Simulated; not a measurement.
# Co3S2Sn2, r2SCAN0: a self-consistent calculation at fixed positions

Program: an electronic-structure code (development build), plane waves with its own PAW datasets. The cell is strained, with displaced atoms. It was generated, and needn't be a real material.

## Input

Lengths are in Å, energies in eV and positions fractional. Keys for the starting density, mixing and convergence are left out.

```yaml
crystal:
  lattice:
    - [2.617229, 4.550494, 0.008682]
    - [-2.625073, 4.555023, -0.00532]
    - [0.014051, -3.033584, 4.292837]
  atoms:
    - { symbol: Co, position: [0.997367, 0.023933, 0.513538] }
    - { symbol: Co, position: [0.506294, 0.004867, 0.477399] }
    - { symbol: Co, position: [0.00361, 0.492542, 0.481892] }
    - { symbol: S, position: [0.236432, 0.334022, 0.887633] }
    - { symbol: S, position: [0.713063, 0.713854, 0.169191] }
    - { symbol: Sn, position: [0.446113, 0.505925, 0.460852] }
    - { symbol: Sn, position: [0.030715, 0.976032, 0.027892] }
kpoints:
  mp_grid: { grid: [3, 3, 3], shift: [0, 0, 0] }
magnetization:
  spin_polarized: false
scf:
  occupations: { method: gaussian, width: 0.0886 }
hamiltonian:
  pseudopotentials: { kind: paw }
  xc: r2scan0
basis:
  ecutwfc: 500
```

## Result

The hybrid ran on the mesh above. Its free energy and density were then corrected to a 4×4×4 mesh, by adding the change that an r2SCAN run showed between the two meshes.

- Free energy: -29272.9531 eV per cell, -4181.8504 eV per atom (its zero depends on the PAW datasets)
- Valence electrons: 91
- k-points at the start of the run: 14
- Spin: not polarised

Electrons near each atom are the smooth valence density's integral over a sphere (radii in Å: Co 1.39, S 1.32, Sn 1.40). The spheres may overlap, only waves up to 11 Å⁻¹ are summed, and the values aren't ionic charges.

| Atom | Electrons |
|---|---|
| Co 1 | 17.34 |
| Co 2 | 17.46 |
| Co 3 | 17.54 |
| S 4 | 5.71 |
| S 5 | 6.08 |
| Sn 6 | 12.44 |
| Sn 7 | 12.33 |

Long-wave Fourier components of the smooth valence density, as its integral over the cell times exp(-iG·r), in electrons:

| h k l | d, Å | Re | Im |
|---|---|---|---|
| 0 0 1 | 4.294 | -38.4 | -7.75 |
| 1 1 -1 | 4.292 | 12.3 | -3.25 |
| 1 0 0 | 4.288 | 14.4 | -5.02 |
| 0 1 0 | 4.282 | 11.4 | -0.96 |
| 0 1 -1 | 3.722 | -2.14 | 2.59 |
| 1 1 0 | 3.719 | -1.64 | 1.13 |
| 1 0 -1 | 3.702 | -0.28 | -3.17 |
| 1 0 1 | 2.633 | 3.77 | 2.30 |
| 1 2 -1 | 2.629 | 6.16 | 2.33 |
| 1 1 -2 | 2.628 | 5.27 | 8.75 |
| 2 1 -1 | 2.625 | 6.02 | 5.66 |
| 0 1 1 | 2.623 | 4.40 | 3.87 |
| 1 -1 0 | 2.621 | 5.07 | 4.23 |
| 0 1 -2 | 2.246 | 7.89 | 4.34 |

This state isn't known to be the ground state.
